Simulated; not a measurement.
# Mg3Cu, a composed functional: a self-consistent calculation at fixed positions

Program: an electronic-structure code (development build), plane waves with its own PAW datasets. The cell is a crystal's, with a point defect. It was generated, and needn't be a real material.

## Input

Lengths are in Å, energies in eV and positions fractional. Keys for the starting density, mixing and convergence are left out.

```yaml
crystal:
  lattice:
    - [4.625513, 2.811036, 0.134658]
    - [-1.529842, 2.790259, -0.071122]
    - [1.714917, 2.763752, 5.185322]
  atoms:
    - { symbol: Mg, position: [0.068773, 0.408372, 0.229719] }
    - { symbol: Cu, position: [0.492955, 0.880718, 0.311066], spin: 1.0 }
    - { symbol: Mg, position: [0.488733, 0.091186, 0.722525] }
    - { symbol: Mg, position: [0.925762, 0.631995, 0.783089] }
kpoints:
  mp_grid: { grid: [2, 4, 2], shift: [0, 0, 0] }
magnetization:
  spin_polarized: true
scf:
  occupations: { method: fermi_dirac }
hamiltonian:
  pseudopotentials: { kind: paw }
  xc:
    exchange: pbe
    correlation: pbe
    exx: { coeff: 0.399, omega: 0.109 }
basis:
  ecutwfc: 420
```

## Result

The hybrid ran on the mesh above. Its free energy and density were then corrected to a 4×6×4 mesh, by adding the change that a PBE run showed between the two meshes.

- Free energy: -12395.9963 eV per cell, -3098.9991 eV per atom (its zero depends on the PAW datasets)
- Valence electrons: 49
- k-points at the start of the run: 12
- Spin: collinear, with every site's spin moment under 0.01 μB

Electrons near each atom are the smooth valence density's integral over a sphere (radii in Å: Mg 1.40, Cu 1.40). The spheres may overlap, only waves up to 11 Å⁻¹ are summed, and the values aren't ionic charges.

| Atom | Electrons |
|---|---|
| Mg 1 | 8.80 |
| Cu 2 | 18.21 |
| Mg 3 | 8.88 |
| Mg 4 | 8.83 |

Long-wave Fourier components of the smooth valence density, as its integral over the cell times exp(-iG·r), in electrons:

| h k l | d, Å | Re | Im |
|---|---|---|---|
| 0 0 1 | 5.145 | -5.09 | -7.65 |
| 1 0 1 | 4.886 | 3.03 | 8.02 |
| 1 0 0 | 4.686 | -10.2 | -1.09 |
| 0 1 0 | 3.076 | 6.07 | 7.61 |
| 0 1 1 | 2.996 | -2.66 | -5.39 |
| 1 0 2 | 2.965 | 3.44 | -5.95 |
| 1 0 -1 | 2.831 | 14.6 | -5.68 |
| 1 1 1 | 2.795 | -13.4 | 7.37 |
| 2 0 1 | 2.701 | -15.1 | -6.89 |
| 1 -1 0 | 2.684 | -21.3 | 4.22 |
| 0 0 2 | 2.572 | -28.3 | 8.18 |
| 1 1 0 | 2.471 | -27.3 | -4.95 |
| 1 -1 1 | 2.446 | 26.9 | 2.79 |
| 2 0 2 | 2.443 | -26.6 | 5.74 |

This state isn't known to be the ground state.
